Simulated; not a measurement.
# Cl6K2Pd, r2SCAN: a self-consistent calculation at fixed positions

Program: an electronic-structure code (development build), plane waves with its own PAW datasets. The cell matches entry 2107185 of the Crystallography Open Database, at 1.025 times its volume per atom.

## Input

Lengths are in Å, energies in eV and positions fractional. Keys for the starting density, mixing and convergence are left out.

```yaml
crystal:
  lattice:
    - [0.0, 4.858316, 4.858316]
    - [4.858316, 0.0, 4.858316]
    - [4.858316, 4.858316, 0.0]
  atoms:
    - { symbol: Cl, position: [0.76037, 0.23963, 0.23963] }
    - { symbol: Cl, position: [0.23963, 0.76037, 0.23963] }
    - { symbol: Cl, position: [0.23963, 0.76037, 0.76037] }
    - { symbol: Cl, position: [0.76037, 0.23963, 0.76037] }
    - { symbol: Cl, position: [0.23963, 0.23963, 0.76037] }
    - { symbol: Cl, position: [0.76037, 0.76037, 0.23963] }
    - { symbol: K, position: [0.25, 0.25, 0.25] }
    - { symbol: K, position: [0.75, 0.75, 0.75] }
    - { symbol: Pd, position: [0.0, 0.0, 0.0] }
kpoints:
  mp_grid: { grid: [3, 3, 3], shift: [0.0, 0.0, 0.0] }
magnetization:
  spin_polarized: false
scf:
  occupations: { method: gaussian, width: 0.0319 }
  lower_state_search: "off"
hamiltonian:
  pseudopotentials: { kind: paw }
  xc: r2scan
basis:
  ecutwfc: 500
```

## Result

- Free energy: -16584.3938 eV per cell, -1842.7104 eV per atom (its zero depends on the PAW datasets)
- Energy extrapolated to zero smearing: -16584.3938 eV per cell
- Valence electrons: 78
- k-points at the start of the run: 4
- Spin: not polarised

Electrons near each atom are the smooth valence density's integral over a sphere (radii in Å: Cl 1.28, K 1.40, Pd 1.40). The spheres may overlap, only waves up to 11 Å⁻¹ are summed, and the values aren't ionic charges.

| Atom | Electrons |
|---|---|
| Cl 1 | 6.21 |
| Cl 2 | 6.21 |
| Cl 3 | 6.21 |
| Cl 4 | 6.21 |
| Cl 5 | 6.21 |
| Cl 6 | 6.21 |
| K 7 | 7.79 |
| K 8 | 7.79 |
| Pd 9 | 17.48 |

Long-wave Fourier components of the smooth valence density, as its integral over the cell times exp(-iG·r), in electrons:

| h k l | d, Å | Re | Im |
|---|---|---|---|
| 0 0 1 | 5.610 | 17.8 | 0.00 |
| 0 1 0 | 5.610 | 17.8 | 0.00 |
| 1 0 0 | 5.610 | 17.8 | 0.00 |
| 1 1 1 | 5.610 | 17.8 | 0.00 |
| 0 1 1 | 4.858 | 11.9 | 0.00 |
| 1 0 1 | 4.858 | 11.9 | 0.00 |
| 1 1 0 | 4.858 | 11.9 | 0.00 |
| 1 2 1 | 3.435 | 15.5 | 0.00 |
| 2 1 1 | 3.435 | 15.5 | 0.00 |
| 0 1 -1 | 3.435 | 15.5 | 0.00 |
| 1 0 -1 | 3.435 | 15.5 | 0.00 |
| 1 1 2 | 3.435 | 15.5 | 0.00 |
| 1 -1 0 | 3.435 | 15.5 | 0.00 |
| 0 1 2 | 2.930 | 10.8 | 0.00 |

This state isn't known to be the ground state.
